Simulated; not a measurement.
# Eu4Pd3Tl2, r2SCAN: a self-consistent calculation at fixed positions

Program: an electronic-structure code (development build), plane waves with its own PAW datasets. The system is an isolated atom, molecule or cluster in a periodic box.

## Input

Lengths are in Å, energies in eV and positions fractional. Keys for the starting density, mixing and convergence are left out.

```yaml
crystal:
  lattice:
    - [14.774549, 0.0, 0.0]
    - [0.0, 13.873241, 0.0]
    - [0.0, 0.0, 12.136352]
  atoms:
    - { symbol: Eu, position: [0.49964375, 0.40544132, 0.558929355] }
    - { symbol: Pd, position: [0.572463625, 0.255955598, 0.707413403] }
    - { symbol: Pd, position: [0.575779079, 0.591006152, 0.442001683] }
    - { symbol: Pd, position: [0.312400854, 0.446065209, 0.443504669] }
    - { symbol: Eu, position: [0.501084686, 0.744044402, 0.292586597] }
    - { symbol: Tl, position: [0.396434134, 0.617631436, 0.505032022] }
    - { symbol: Tl, position: [0.30597763, 0.46736282, 0.674023216] }
    - { symbol: Eu, position: [0.240341263, 0.597062456, 0.29416268] }
    - { symbol: Eu, position: [0.759658737, 0.545912217, 0.554861879] }
kpoints:
  mp_grid: { grid: [1, 1, 1], shift: [0.0, 0.0, 0.0] }
magnetization:
  spin_polarized: false
scf:
  occupations: { method: fermi_dirac }
hamiltonian:
  pseudopotentials: { kind: paw }
  xc: r2scan
basis:
  ecutwfc: 500
```

## Result

- Free energy: -78954.2419 eV per cell, -8772.6935 eV per atom (its zero depends on the PAW datasets)
- Energy extrapolated to zero smearing: -78953.8628 eV per cell
- Valence electrons: 148
- k-points at the start of the run: 1
- Spin: not polarised

Electrons near each atom are the smooth valence density's integral over a sphere (radii in Å: Eu 1.40, Pd 1.40, Tl 1.40). The spheres may overlap, only waves up to 11 Å⁻¹ are summed, and the values aren't ionic charges.

| Atom | Electrons |
|---|---|
| Eu 1 | 14.64 |
| Pd 2 | 17.05 |
| Pd 3 | 17.19 |
| Pd 4 | 17.22 |
| Eu 5 | 14.70 |
| Tl 6 | 11.32 |
| Tl 7 | 11.22 |
| Eu 8 | 14.69 |
| Eu 9 | 14.65 |

Long-wave Fourier components of the smooth valence density, as its integral over the cell times exp(-iG·r), in electrons:

| h k l | d, Å | Re | Im |
|---|---|---|---|
| 1 0 0 | 14.774 | -83.8 | -19.9 |
| 0 1 0 | 13.873 | -97.0 | 12.8 |
| 0 0 1 | 12.136 | -94.8 | -3.46 |
| 1 1 0 | 10.114 | 48.6 | 20.3 |
| 1 -1 0 | 10.114 | 38.2 | 24.9 |
| 1 0 1 | 9.378 | 34.0 | 5.26 |
| 1 0 -1 | 9.378 | 73.7 | 10.2 |
| 0 1 1 | 9.134 | 118 | -5.85 |
| 0 1 -1 | 9.134 | 27.9 | -11.2 |
| 1 1 1 | 7.769 | -57.0 | -3.44 |
| 1 1 -1 | 7.769 | -7.94 | -5.33 |
| 1 -1 1 | 7.769 | 2.67 | -8.19 |
| 1 -1 -1 | 7.769 | -86.6 | -13.9 |
| 2 0 0 | 7.387 | 2.66 | 3.51 |

This state isn't known to be the ground state.
